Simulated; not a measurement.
# O4Bi2IEr, LDA: a self-consistent calculation at fixed positions

Program: an electronic-structure code (development build), plane waves with its own PAW datasets. The cell is strained, with displaced atoms. It was generated, and needn't be a real material.

## Input

Lengths are in Å, energies in eV and positions fractional. Keys for the starting density, mixing and convergence are left out.

```yaml
crystal:
  lattice:
    - [3.779196, 0.076803, -0.04057]
    - [0.076803, 3.980658, -0.022507]
    - [-0.099651, -0.055283, 9.757689]
  atoms:
    - { symbol: O, position: [0.995781, 0.497261, 0.136824] }
    - { symbol: O, position: [0.490999, 0.018244, 0.136689] }
    - { symbol: O, position: [0.986553, 0.487481, 0.85419] }
    - { symbol: O, position: [0.513536, 0.969954, 0.863124] }
    - { symbol: Bi, position: [0.498568, 0.499714, 0.266237] }
    - { symbol: Bi, position: [0.509566, 0.49392, 0.743514] }
    - { symbol: I, position: [0.002958, 0.020681, 0.502947] }
    - { symbol: Er, position: [0.993865, 0.993122, 0.997124] }
kpoints:
  mp_grid: { grid: [5, 5, 2], shift: [0.5, 0.0, 0.0] }
magnetization:
  spin_polarized: false
scf:
  occupations: { method: fermi_dirac, width: 0.0147 }
  lower_state_search: "off"
hamiltonian:
  pseudopotentials: { kind: paw }
  xc: lda
basis:
  ecutwfc: 420
```

## Result

- Free energy: -45613.9220 eV per cell, -5701.7403 eV per atom (its zero depends on the PAW datasets)
- Energy extrapolated to zero smearing: -45613.9045 eV per cell
- Valence electrons: 93
- k-points at the start of the run: 26
- Spin: not polarised

Electrons near each atom are the smooth valence density's integral over a sphere (radii in Å: O 0.95, Bi 1.40, I 1.40, Er 1.40). The spheres may overlap, only waves up to 11 Å⁻¹ are summed, and the values aren't ionic charges.

| Atom | Electrons |
|---|---|
| O 1 | 5.60 |
| O 2 | 5.59 |
| O 3 | 5.67 |
| O 4 | 5.64 |
| Bi 5 | 12.66 |
| Bi 6 | 12.81 |
| I 7 | 15.11 |
| Er 8 | 20.06 |

Long-wave Fourier components of the smooth valence density, as its integral over the cell times exp(-iG·r), in electrons:

| h k l | d, Å | Re | Im |
|---|---|---|---|
| 0 0 1 | 9.756 | 17.9 | 0.94 |
| 0 0 2 | 4.878 | 5.88 | 1.35 |
| 0 1 0 | 3.978 | 9.22 | -1.40 |
| 1 0 0 | 3.776 | 9.37 | 1.59 |
| 0 1 -1 | 3.697 | 6.68 | 1.95 |
| 0 1 1 | 3.670 | 5.64 | 2.46 |
| 1 0 -1 | 3.546 | 7.01 | 0.61 |
| 1 0 1 | 3.498 | 4.28 | 1.88 |
| 0 0 3 | 3.252 | -8.30 | 0.35 |
| 0 1 -2 | 3.099 | 42.8 | 0.41 |
| 0 1 2 | 3.067 | 40.0 | -1.06 |
| 1 0 -2 | 3.016 | 40.6 | 0.75 |
| 1 0 2 | 2.957 | 38.2 | -1.01 |
| 1 1 0 | 2.794 | 20.6 | -1.43 |

This state isn't known to be the ground state.
